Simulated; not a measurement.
# Ni6Li3Sn3, PBE: a self-consistent calculation at fixed positions

Program: an electronic-structure code (development build), plane waves with its own PAW datasets. The cell is a slab in vacuum. It was generated, and needn't be a real material.

## Input

Lengths are in Å, energies in eV and positions fractional. Keys for the starting density, mixing and convergence are left out.

```yaml
crystal:
  lattice:
    - [4.049527, 0.0, 0.0]
    - [-0.466376, -5.983369, 0.0]
    - [0.0, 0.0, 21.45258115]
  atoms:
    - { symbol: Ni, position: [0.755271, 0.488647, 0.39847362] }
    - { symbol: Ni, position: [0.262733, 0.988347, 0.498651] }
    - { symbol: Ni, position: [0.772534, 0.4595, 0.59920194] }
    - { symbol: Ni, position: [0.746891, 0.982111, 0.39999065] }
    - { symbol: Ni, position: [0.260448, 0.479581, 0.49935914] }
    - { symbol: Ni, position: [0.77238, 0.958673, 0.59968286] }
    - { symbol: Li, position: [0.263808, 0.74373, 0.39622272] }
    - { symbol: Li, position: [0.76638, 0.211814, 0.49967976] }
    - { symbol: Li, position: [0.286434, 0.717145, 0.60377728] }
    - { symbol: Sn, position: [0.256757, 0.247147, 0.40062599] }
    - { symbol: Sn, position: [0.776345, 0.724021, 0.50104898] }
    - { symbol: Sn, position: [0.279276, 0.209724, 0.60138887] }
kpoints:
  mp_grid: { grid: [5, 3, 1], shift: [0.0, 0.5, 0.0] }
magnetization:
  spin_polarized: false
scf:
  occupations: { method: fermi_dirac }
  lower_state_search: "off"
hamiltonian:
  pseudopotentials: { kind: paw }
  xc: pbe
efield:
  axis: 3
  dipole_correction: true
basis:
  ecutwfc: 420
```

## Result

- Free energy: -53723.7049 eV per cell, -4476.9754 eV per atom (its zero depends on the PAW datasets)
- Energy extrapolated to zero smearing: -53723.5648 eV per cell
- Valence electrons: 159
- k-points at the start of the run: 8
- Spin: not polarised

Electrons near each atom are the smooth valence density's integral over a sphere (radii in Å: Ni 1.38, Li 1.40, Sn 1.40). The spheres may overlap, only waves up to 11 Å⁻¹ are summed, and the values aren't ionic charges.

| Atom | Electrons |
|---|---|
| Ni 1 | 17.57 |
| Ni 2 | 17.71 |
| Ni 3 | 17.55 |
| Ni 4 | 17.49 |
| Ni 5 | 17.71 |
| Ni 6 | 17.58 |
| Li 7 | 2.98 |
| Li 8 | 3.26 |
| Li 9 | 2.96 |
| Sn 10 | 12.53 |
| Sn 11 | 12.63 |
| Sn 12 | 12.50 |

Long-wave Fourier components of the smooth valence density, as its integral over the cell times exp(-iG·r), in electrons:

| h k l | d, Å | Re | Im |
|---|---|---|---|
| 0 0 1 | 21.453 | -137 | -0.24 |
| 0 0 2 | 10.726 | 82.4 | 0.35 |
| 0 0 3 | 7.151 | -18.3 | -0.29 |
| 0 1 0 | 5.983 | 1.27 | -9.37 |
| 0 1 1 | 5.763 | -0.66 | 7.43 |
| 0 1 -1 | 5.763 | -1.01 | 4.45 |
| 0 0 4 | 5.363 | -29.2 | 0.12 |
| 0 1 2 | 5.225 | -0.42 | 0.51 |
| 0 1 -2 | 5.225 | -0.07 | 4.79 |
| 0 1 3 | 4.589 | 1.47 | -10.7 |
| 0 1 -3 | 4.589 | 1.59 | -13.9 |
| 0 0 5 | 4.290 | 43.8 | -0.02 |
| 1 0 0 | 4.037 | 1.21 | 18.3 |
| 0 1 4 | 3.994 | -2.05 | 18.5 |

This state isn't known to be the ground state.
